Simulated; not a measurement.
# PrAs, PBE: a self-consistent calculation at fixed positions

Program: an electronic-structure code (development build), plane waves with its own PAW datasets. The cell is a known structure type with other elements put in, then strained and with its atoms displaced. It was generated, and needn't be a real material.

## Input

Lengths are in Å, energies in eV and positions fractional. Keys for the starting density, mixing and convergence are left out.

```yaml
crystal:
  lattice:
    - [-0.070057, 3.043407, 2.852978]
    - [2.747199, -0.159952, 2.942872]
    - [2.725431, 3.111533, -0.138184]
  atoms:
    - { symbol: Pr, position: [0.012957, 0.976133, 0.008697] }
    - { symbol: As, position: [0.526191, 0.541846, 0.428846] }
kpoints:
  mp_grid: { grid: [5, 5, 5], shift: [0.0, 0.0, 0.5] }
magnetization:
  spin_polarized: false
scf:
  occupations: { method: fermi_dirac }
  lower_state_search: "off"
hamiltonian:
  pseudopotentials: { kind: paw }
  xc: pbe
basis:
  ecutwfc: 420
```

## Result

- Free energy: -11792.6647 eV per cell, -5896.3323 eV per atom (its zero depends on the PAW datasets)
- Energy extrapolated to zero smearing: -11792.4443 eV per cell
- Valence electrons: 28
- k-points at the start of the run: 63
- Spin: not polarised

Electrons near each atom are the smooth valence density's integral over a sphere (radii in Å: Pr 1.40, As 1.40). The spheres may overlap, only waves up to 11 Å⁻¹ are summed, and the values aren't ionic charges.

| Atom | Electrons |
|---|---|
| Pr 1 | 10.48 |
| As 2 | 14.29 |

Long-wave Fourier components of the smooth valence density, as its integral over the cell times exp(-iG·r), in electrons:

| h k l | d, Å | Re | Im |
|---|---|---|---|
| 0 1 0 | 3.501 | -4.04 | 3.93 |
| 0 0 1 | 3.471 | -3.27 | -5.18 |
| 1 0 0 | 3.383 | -4.26 | 1.27 |
| 1 1 1 | 3.274 | -4.42 | -0.12 |
| 1 0 1 | 3.150 | 16.0 | 2.12 |
| 1 1 0 | 2.961 | 14.5 | -3.81 |
| 0 1 1 | 2.770 | 14.2 | 2.21 |
| 0 1 -1 | 2.243 | 9.27 | -4.53 |
| 1 -1 0 | 2.114 | 10.2 | 0.07 |
| 2 1 1 | 2.081 | 10.1 | -1.27 |
| 1 1 2 | 2.048 | 9.10 | 3.16 |
| 1 0 -1 | 2.042 | 8.48 | -4.22 |
| 1 2 1 | 2.004 | 9.27 | -1.31 |
| 1 -1 1 | 1.919 | -3.75 | -4.15 |

This state isn't known to be the ground state.
